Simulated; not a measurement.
# Ca2Mn2O6, r2SCAN: a self-consistent calculation at fixed positions

Program: an electronic-structure code (development build), plane waves with its own PAW datasets. The cell is a known structure type with other elements put in, at an estimated volume. It was generated, and needn't be a real material.

## Input

Lengths are in Å, energies in eV and positions fractional. Keys for the starting density, mixing and convergence are left out.

```yaml
crystal:
  lattice:
    - [7.47991236, 0.0, 0.0]
    - [0.0, 3.73995618, 0.0]
    - [0.0, 0.0, 3.73995618]
  atoms:
    - { symbol: Ca, position: [0.0, 0.0, 0.0], spin: 0.0 }
    - { symbol: Ca, position: [0.5, 0.0, 0.0], spin: 0.0 }
    - { symbol: Mn, position: [0.25, 0.5, 0.5], spin: 4.5 }
    - { symbol: Mn, position: [0.75, 0.5, 0.5], spin: -4.5 }
    - { symbol: O, position: [0.25, 0.5, 0.0], spin: 0.0 }
    - { symbol: O, position: [0.75, 0.5, 0.0], spin: 0.0 }
    - { symbol: O, position: [0.0, 0.5, 0.5], spin: 0.0 }
    - { symbol: O, position: [0.5, 0.5, 0.5], spin: 0.0 }
    - { symbol: O, position: [0.25, 0.0, 0.5], spin: 0.0 }
    - { symbol: O, position: [0.75, 0.0, 0.5], spin: 0.0 }
kpoints:
  mp_grid: { grid: [3, 5, 5], shift: [0.0, 0.0, 0.0] }
magnetization:
  spin_polarized: true
scf:
  occupations: { method: fermi_dirac }
hamiltonian:
  pseudopotentials: { kind: paw }
  xc: r2scan
basis:
  ecutwfc: 500
```

## Result

- Free energy: -14872.8099 eV per cell, -1487.2810 eV per atom (its zero depends on the PAW datasets)
- Energy extrapolated to zero smearing: -14872.7982 eV per cell
- Valence electrons: 86
- k-points at the start of the run: 12
- Spin: collinear
- Total spin moment of the cell: about 0.0 μB

Electrons near each atom are the smooth valence density's integral over a sphere (radii in Å: Ca 1.40, Mn 1.40, O 0.95). The spheres may overlap, only waves up to 11 Å⁻¹ are summed, and the values aren't ionic charges. The spin moments are the program's own, from other spheres that don't overlap.

| Atom | Electrons | Spin moment, μB |
|---|---|---|
| Ca 1 | 8.40 | 0.00 |
| Ca 2 | 8.40 | 0.00 |
| Mn 3 | 16.10 | 2.38 |
| Mn 4 | 16.10 | -2.38 |
| O 5 | 5.79 | 0.08 |
| O 6 | 5.79 | -0.08 |
| O 7 | 5.78 | 0.00 |
| O 8 | 5.78 | 0.00 |
| O 9 | 5.79 | 0.08 |
| O 10 | 5.79 | -0.08 |

Long-wave Fourier components of the smooth valence density, as its integral over the cell times exp(-iG·r), in electrons:

| h k l | d, Å | Re | Im |
|---|---|---|---|
| 0 0 1 | 3.740 | -19.6 | 0.00 |
| 0 1 0 | 3.740 | -19.6 | 0.00 |
| 2 0 0 | 3.740 | -19.7 | 0.00 |
| 0 1 1 | 2.644 | 20.4 | 0.00 |
| 0 1 -1 | 2.644 | 20.4 | 0.00 |
| 2 0 1 | 2.644 | 20.4 | 0.00 |
| 2 0 -1 | 2.644 | 20.4 | 0.00 |
| 2 1 0 | 2.644 | 20.4 | 0.00 |
| 2 -1 0 | 2.644 | 20.4 | 0.00 |
| 2 1 1 | 2.159 | 12.2 | 0.00 |
| 2 1 -1 | 2.159 | 12.2 | 0.00 |
| 2 -1 1 | 2.159 | 12.2 | 0.00 |
| 2 -1 -1 | 2.159 | 12.2 | 0.00 |
| 0 0 2 | 1.870 | 36.7 | 0.00 |

This state isn't known to be the ground state.
